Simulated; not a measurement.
# NaNbO3, HSE06: a self-consistent calculation at fixed positions

Program: an electronic-structure code (development build), plane waves with its own PAW datasets. The cell is strained, with displaced atoms. It was generated, and needn't be a real material.

## Input

Lengths are in Å, energies in eV and positions fractional. Keys for the starting density, mixing and convergence are left out.

```yaml
crystal:
  lattice:
    - [3.913014, -0.065194, 0.038535]
    - [-0.065194, 4.004468, -0.074989]
    - [0.038535, -0.074989, 3.825174]
  atoms:
    - { symbol: Na, position: [0.01241, 0.023862, 0.996723] }
    - { symbol: Nb, position: [0.497653, 0.495314, 0.49585], spin: 1.0 }
    - { symbol: O, position: [0.510768, 0.499171, 0.987515] }
    - { symbol: O, position: [0.974446, 0.498846, 0.479458] }
    - { symbol: O, position: [0.485316, 0.995341, 0.502079] }
kpoints:
  mp_grid: { grid: [3, 3, 3], shift: [0, 0, 0] }
magnetization:
  spin_polarized: true
scf:
  occupations: { method: fermi_dirac }
hamiltonian:
  pseudopotentials: { kind: paw }
  xc: hse06
basis:
  ecutwfc: 420
```

## Result

The hybrid ran on the mesh above. Its free energy and density were then corrected to a 5×5×5 mesh, by adding the change that a PBE run showed between the two meshes.

- Free energy: -7747.4164 eV per cell, -1549.4833 eV per atom (its zero depends on the PAW datasets)
- Valence electrons: 40
- k-points at the start of the run: 14
- Spin: collinear, with every site's spin moment under 0.01 μB

Electrons near each atom are the smooth valence density's integral over a sphere (radii in Å: Na 1.40, Nb 1.40, O 0.95). The spheres may overlap, only waves up to 11 Å⁻¹ are summed, and the values aren't ionic charges.

| Atom | Electrons |
|---|---|
| Na 1 | 8.23 |
| Nb 2 | 12.25 |
| O 3 | 5.88 |
| O 4 | 5.85 |
| O 5 | 5.79 |

Long-wave Fourier components of the smooth valence density, as the integral over the cell of the density times exp(-iG·r), in electrons:

| h k l | d, Å | Re | Im |
|---|---|---|---|
| 0 1 0 | 4.001 | -6.35 | -1.26 |
| 1 0 0 | 3.911 | -6.23 | 0.03 |
| 0 0 1 | 3.823 | -6.02 | -0.25 |
| 1 -1 0 | 2.843 | 8.29 | -0.92 |
| 0 1 -1 | 2.817 | 8.09 | -1.47 |
| 1 0 1 | 2.760 | 8.22 | -1.10 |
| 1 1 0 | 2.752 | 7.99 | -2.72 |
| 0 1 1 | 2.713 | 7.89 | -0.35 |
| 1 0 -1 | 2.708 | 7.94 | 0.22 |
| 1 -1 1 | 2.327 | 12.0 | 1.75 |
| 1 1 -1 | 2.247 | 11.6 | -1.38 |
| 1 -1 -1 | 2.238 | 11.8 | 0.31 |
| 1 1 1 | 2.220 | 11.5 | -0.02 |
| 0 2 0 | 2.000 | 18.1 | -1.10 |

This state isn't known to be the ground state.
